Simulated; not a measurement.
# K2Nd2S2O8, a composed functional +U: a self-consistent calculation at fixed positions

Program: an electronic-structure code (development build), plane waves with its own PAW datasets. The cell is a known structure type with other elements put in, at an estimated volume. It was generated, and needn't be a real material.

## Input

Lengths are in Å, energies in eV and positions fractional. Keys for the starting density, mixing and convergence are left out.

```yaml
crystal:
  lattice:
    - [5.7985766, 0.0, 0.0]
    - [-2.8992883, 5.02171682, 0.0]
    - [0.0, 0.0, 7.42274994]
  atoms:
    - { symbol: K, position: [0.0, 0.0, 0.0] }
    - { symbol: Nd, position: [0.0, 0.0, 0.504] }
    - { symbol: Nd, position: [0.66667, 0.33333, 0.689] }
    - { symbol: K, position: [0.33333, 0.66667, 0.309] }
    - { symbol: S, position: [0.66667, 0.33333, 0.234] }
    - { symbol: S, position: [0.33333, 0.66667, 0.764] }
    - { symbol: O, position: [0.66667, 0.33333, 0.026] }
    - { symbol: O, position: [0.33333, 0.66667, 0.955] }
    - { symbol: O, position: [0.187, 0.813, 0.71] }
    - { symbol: O, position: [0.187, 0.374, 0.71] }
    - { symbol: O, position: [0.626, 0.813, 0.71] }
    - { symbol: O, position: [0.803, 0.197, 0.314] }
    - { symbol: O, position: [0.803, 0.606, 0.314] }
    - { symbol: O, position: [0.394, 0.197, 0.314] }
kpoints:
  mp_grid: { grid: [4, 4, 3], shift: [0.0, 0.0, 0.5] }
magnetization:
  spin_polarized: false
scf:
  occupations: { method: fermi_dirac }
hamiltonian:
  pseudopotentials: { kind: paw }
  xc:
    exchange: { pbe: { weight: 1.0, kappa: 0.601, mu: 0.1356 } }
    correlation: pbesol
  hubbard:
    projectors: all-electron-ortho-atomic
    sites: [{ species: Nd, l: f, u_eff: 4.32 }]
basis:
  ecutwfc: 420
```

## Result

- Free energy: -23788.9079 eV per cell, -1699.2077 eV per atom (its zero depends on the PAW datasets)
- Energy extrapolated to zero smearing: -23788.8101 eV per cell
- Valence electrons: 106
- k-points at the start of the run: 26 (the crystal's symmetry wasn't imposed)
- Spin: not polarised

Electrons near each atom are the smooth valence density's integral over a sphere (radii in Å: K 1.40, Nd 1.40, S 1.32, O 0.95). The spheres may overlap, only waves up to 11 Å⁻¹ are summed, and the values aren't ionic charges.

| Atom | Electrons |
|---|---|
| K 1 | 7.83 |
| Nd 2 | 11.83 |
| Nd 3 | 11.67 |
| K 4 | 7.88 |
| S 5 | 9.71 |
| S 6 | 9.95 |
| O 7 | 5.81 |
| O 8 | 6.01 |
| O 9 | 5.88 |
| O 10 | 5.88 |
| O 11 | 5.88 |
| O 12 | 5.93 |
| O 13 | 5.93 |
| O 14 | 5.93 |

Eigenvalues of the Hubbard occupation matrices (for one spin):

- Nd 2 4f: 0.01 0.01 0.01 0.01 0.01 0.91 0.97
- Nd 3 4f: 0.00 0.00 0.00 0.00 0.01 0.94 0.98

Long-wave Fourier components of the smooth valence density, as its integral over the cell times exp(-iG·r), in electrons:

| h k l | d, Å | Re | Im |
|---|---|---|---|
| 0 0 1 | 7.423 | -10.5 | 5.67 |
| 0 1 0 | 5.022 | -1.22 | -3.60 |
| 1 0 0 | 5.022 | -1.22 | 3.60 |
| 1 -1 0 | 5.022 | -1.22 | -3.60 |
| 0 1 1 | 4.159 | -12.5 | 1.63 |
| 0 1 -1 | 4.159 | 2.04 | 2.36 |
| 1 0 1 | 4.159 | 2.04 | -2.35 |
| 1 0 -1 | 4.159 | -12.5 | -1.63 |
| 1 -1 1 | 4.159 | -12.5 | 1.62 |
| 1 -1 -1 | 4.159 | 2.04 | 2.35 |
| 0 0 2 | 3.711 | -16.4 | 2.30 |
| 0 1 2 | 2.985 | 9.73 | -0.60 |
| 0 1 -2 | 2.985 | 18.8 | 0.85 |
| 1 0 2 | 2.985 | 18.8 | -0.86 |

This state isn't known to be the ground state.
